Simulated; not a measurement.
# P2Cd4Br4O6, r2SCAN: a self-consistent calculation at fixed positions

Program: an electronic-structure code (development build), plane waves with its own PAW datasets. The cell is a known structure type with other elements put in, at an estimated volume. It was generated, and needn't be a real material.

## Input

Lengths are in Å, energies in eV and positions fractional. Keys for the starting density, mixing and convergence are left out.

```yaml
crystal:
  lattice:
    - [6.409739, 0.0, 0.0]
    - [0.834531, 6.478652, 0.0]
    - [2.912602, 2.629875, 6.94878]
  atoms:
    - { symbol: P, position: [0.22714, 0.23982, 0.75794] }
    - { symbol: P, position: [0.77286, 0.76018, 0.24206] }
    - { symbol: Cd, position: [0.71739, 0.55894, 0.73304] }
    - { symbol: Cd, position: [0.28261, 0.44106, 0.26696] }
    - { symbol: Cd, position: [0.27495, 0.82169, 0.53835] }
    - { symbol: Cd, position: [0.72505, 0.17831, 0.46165] }
    - { symbol: Br, position: [0.14839, 0.07679, 0.24609] }
    - { symbol: Br, position: [0.85161, 0.92321, 0.75391] }
    - { symbol: Br, position: [0.69513, 0.30414, 0.08531] }
    - { symbol: Br, position: [0.30487, 0.69586, 0.91469] }
    - { symbol: O, position: [0.5112, 0.3359, 0.7027] }
    - { symbol: O, position: [0.4888, 0.6641, 0.2973] }
    - { symbol: O, position: [0.3342, 0.1641, 0.5339] }
    - { symbol: O, position: [0.6658, 0.8359, 0.4661] }
    - { symbol: O, position: [0.0931, 0.5028, 0.6465] }
    - { symbol: O, position: [0.9069, 0.4972, 0.3535] }
kpoints:
  mp_grid: { grid: [3, 3, 3], shift: [0.0, 0.5, 0.0] }
magnetization:
  spin_polarized: false
scf:
  occupations: { method: fermi_dirac, width: 0.04 }
  lower_state_search: "off"
hamiltonian:
  pseudopotentials: { kind: paw }
  xc: r2scan
basis:
  ecutwfc: 500
```

## Result

- Free energy: -49173.5050 eV per cell, -3073.3441 eV per atom (its zero depends on the PAW datasets)
- Energy extrapolated to zero smearing: -49173.4764 eV per cell
- Valence electrons: 154
- k-points at the start of the run: 14
- Spin: not polarised

Electrons near each atom are the smooth valence density's integral over a sphere (radii in Å: P 1.39, Cd 1.40, Br 1.40, O 0.95). The spheres may overlap, only waves up to 11 Å⁻¹ are summed, and the values aren't ionic charges.

| Atom | Electrons |
|---|---|
| P 1 | 4.76 |
| P 2 | 4.76 |
| Cd 3 | 18.67 |
| Cd 4 | 18.67 |
| Cd 5 | 18.65 |
| Cd 6 | 18.65 |
| Br 7 | 6.14 |
| Br 8 | 6.14 |
| Br 9 | 6.14 |
| Br 10 | 6.14 |
| O 11 | 5.59 |
| O 12 | 5.59 |
| O 13 | 5.63 |
| O 14 | 5.63 |
| O 15 | 5.61 |
| O 16 | 5.61 |

Long-wave Fourier components of the smooth valence density, as its integral over the cell times exp(-iG·r), in electrons:

| h k l | d, Å | Re | Im |
|---|---|---|---|
| 0 0 1 | 6.949 | -49.8 | 0.00 |
| 0 1 0 | 6.059 | -22.2 | 0.00 |
| 1 0 0 | 5.967 | -16.3 | 0.00 |
| 0 1 1 | 5.667 | -23.9 | 0.00 |
| 1 0 1 | 5.576 | -10.0 | 0.00 |
| 1 1 1 | 4.815 | 11.8 | 0.00 |
| 1 -1 0 | 4.273 | -5.77 | 0.00 |
| 1 1 0 | 4.231 | 13.1 | 0.00 |
| 0 1 -1 | 3.929 | 1.24 | 0.00 |
| 1 0 -1 | 3.909 | 21.0 | 0.00 |
| 1 1 2 | 3.732 | 17.7 | 0.00 |
| 1 -1 -1 | 3.644 | -6.53 | 0.00 |
| 1 -1 1 | 3.635 | 47.3 | 0.00 |
| 0 1 2 | 3.617 | 42.7 | 0.00 |

This state isn't known to be the ground state.
